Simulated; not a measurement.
# Mo4C2, a composed functional: a self-consistent calculation at fixed positions

Program: an electronic-structure code (development build), plane waves with its own PAW datasets. The cell is a known structure type with other elements put in, at an estimated volume. It was generated, and needn't be a real material.

## Input

Lengths are in Å, energies in eV and positions fractional. Keys for the starting density, mixing and convergence are left out.

```yaml
crystal:
  lattice:
    - [-2.75207674, 2.75207674, 2.35119684]
    - [2.75207674, -2.75207674, 2.35119684]
    - [2.75207674, 2.75207674, -2.35119684]
  atoms:
    - { symbol: Mo, position: [0.6697, 0.1697, 0.8394] }
    - { symbol: Mo, position: [0.1697, 0.3303, 0.5] }
    - { symbol: Mo, position: [0.3303, 0.8303, 0.1606] }
    - { symbol: Mo, position: [0.8303, 0.6697, 0.5] }
    - { symbol: C, position: [0.25, 0.25, 0.0] }
    - { symbol: C, position: [0.75, 0.75, 0.0] }
kpoints:
  mp_grid: { grid: [5, 5, 5], shift: [0.5, 0.5, 0.5] }
magnetization:
  spin_polarized: false
scf:
  occupations: { method: cold, width: 0.1307 }
  lower_state_search: "off"
hamiltonian:
  pseudopotentials: { kind: paw }
  xc: { exchange: { pbe: 0.5, rpbe: 0.5 }, correlation: lyp }
basis:
  ecutwfc: 420
```

## Result

- Free energy: -20329.4534 eV per cell, -3388.2422 eV per atom (its zero depends on the PAW datasets)
- Energy extrapolated to zero smearing: -20329.4501 eV per cell
- Valence electrons: 64
- k-points at the start of the run: 18
- Spin: not polarised

Electrons near each atom are the smooth valence density's integral over a sphere (radii in Å: Mo 1.40, C 1.06). The spheres may overlap, only waves up to 11 Å⁻¹ are summed, and the values aren't ionic charges.

| Atom | Electrons |
|---|---|
| Mo 1 | 13.01 |
| Mo 2 | 13.01 |
| Mo 3 | 13.01 |
| Mo 4 | 13.01 |
| C 5 | 3.78 |
| C 6 | 3.78 |

Long-wave Fourier components of the smooth valence density, as its integral over the cell times exp(-iG·r), in electrons:

| h k l | d, Å | Re | Im |
|---|---|---|---|
| 0 0 1 | 3.892 | -3.38 | 0.00 |
| 1 -1 0 | 3.892 | -3.38 | 0.00 |
| 1 -1 1 | 2.752 | -10.8 | 0.00 |
| 1 -1 -1 | 2.752 | -10.8 | 0.00 |
| 1 1 -1 | 2.351 | 19.4 | 0.00 |
| 0 1 1 | 2.181 | 14.9 | 0.00 |
| 0 1 -2 | 2.181 | -14.9 | 0.00 |
| 1 0 1 | 2.181 | -14.9 | 0.00 |
| 1 0 -2 | 2.181 | 14.9 | 0.00 |
| 1 -2 0 | 2.181 | -14.9 | 0.00 |
| 1 -2 1 | 2.181 | 14.9 | 0.00 |
| 2 -1 0 | 2.181 | 14.9 | 0.00 |
| 2 -1 -1 | 2.181 | -14.9 | 0.00 |
| 2 0 -1 | 2.013 | -6.66 | 0.00 |

This state isn't known to be the ground state.
